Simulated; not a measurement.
# Tl2F3La, r2SCAN: a self-consistent calculation at fixed positions

Program: an electronic-structure code (development build), plane waves with its own PAW datasets. The cell is a stack of two films. It was generated, and needn't be a real material.

## Input

Lengths are in Å, energies in eV and positions fractional. Keys for the starting density, mixing and convergence are left out.

```yaml
crystal:
  lattice:
    - [4.134059, -0.032756, 0.081727]
    - [0.032756, -4.008781, 0.026612]
    - [0.180613, -0.058812, 8.926966]
  atoms:
    - { symbol: Tl, position: [0.480633, 0.19858, 0.125895] }
    - { symbol: F, position: [0.491802, 0.169778, 0.374952] }
    - { symbol: F, position: [0.97007, 0.18033, 0.119161] }
    - { symbol: F, position: [0.464319, 0.712475, 0.131943] }
    - { symbol: Tl, position: [0.057935, 0.401761, 0.847654] }
    - { symbol: La, position: [0.541732, 0.92735, 0.640154] }
kpoints:
  mp_grid: { grid: [4, 5, 2], shift: [0.0, 0.5, 0.0] }
magnetization:
  spin_polarized: false
scf:
  occupations: { method: fermi_dirac }
  lower_state_search: "off"
hamiltonian:
  pseudopotentials: { kind: paw }
  xc: r2scan
basis:
  ecutwfc: 500
```

## Result

- Free energy: -31610.4624 eV per cell, -5268.4104 eV per atom (its zero depends on the PAW datasets)
- Energy extrapolated to zero smearing: -31610.4439 eV per cell
- Valence electrons: 58
- k-points at the start of the run: 22
- Spin: not polarised

Electrons near each atom are the smooth valence density's integral over a sphere (radii in Å: Tl 1.40, F 0.96, La 1.40). The spheres may overlap, only waves up to 11 Å⁻¹ are summed, and the values aren't ionic charges.

| Atom | Electrons |
|---|---|
| Tl 1 | 11.62 |
| F 2 | 6.70 |
| F 3 | 6.79 |
| F 4 | 6.82 |
| Tl 5 | 11.29 |
| La 6 | 8.11 |

Long-wave Fourier components of the smooth valence density, as its integral over the cell times exp(-iG·r), in electrons:

| h k l | d, Å | Re | Im |
|---|---|---|---|
| 0 0 1 | 8.921 | 14.0 | -5.85 |
| 0 0 2 | 4.461 | -4.90 | -12.9 |
| 1 0 0 | 4.131 | -12.4 | -3.34 |
| 0 1 0 | 4.008 | 4.88 | -16.0 |
| 1 0 1 | 3.807 | 6.96 | 9.77 |
| 1 0 -1 | 3.693 | 6.34 | -16.0 |
| 0 1 1 | 3.674 | -12.6 | -12.5 |
| 0 1 -1 | 3.639 | 0.31 | 0.61 |
| 1 0 2 | 3.093 | 1.96 | 12.4 |
| 0 1 2 | 3.000 | 5.73 | -9.15 |
| 0 0 3 | 2.974 | -11.7 | -12.7 |
| 1 0 -2 | 2.973 | -3.30 | -10.1 |
| 0 1 -2 | 2.963 | -2.62 | 9.29 |
| 1 1 0 | 2.900 | -10.1 | -0.88 |

This state isn't known to be the ground state.
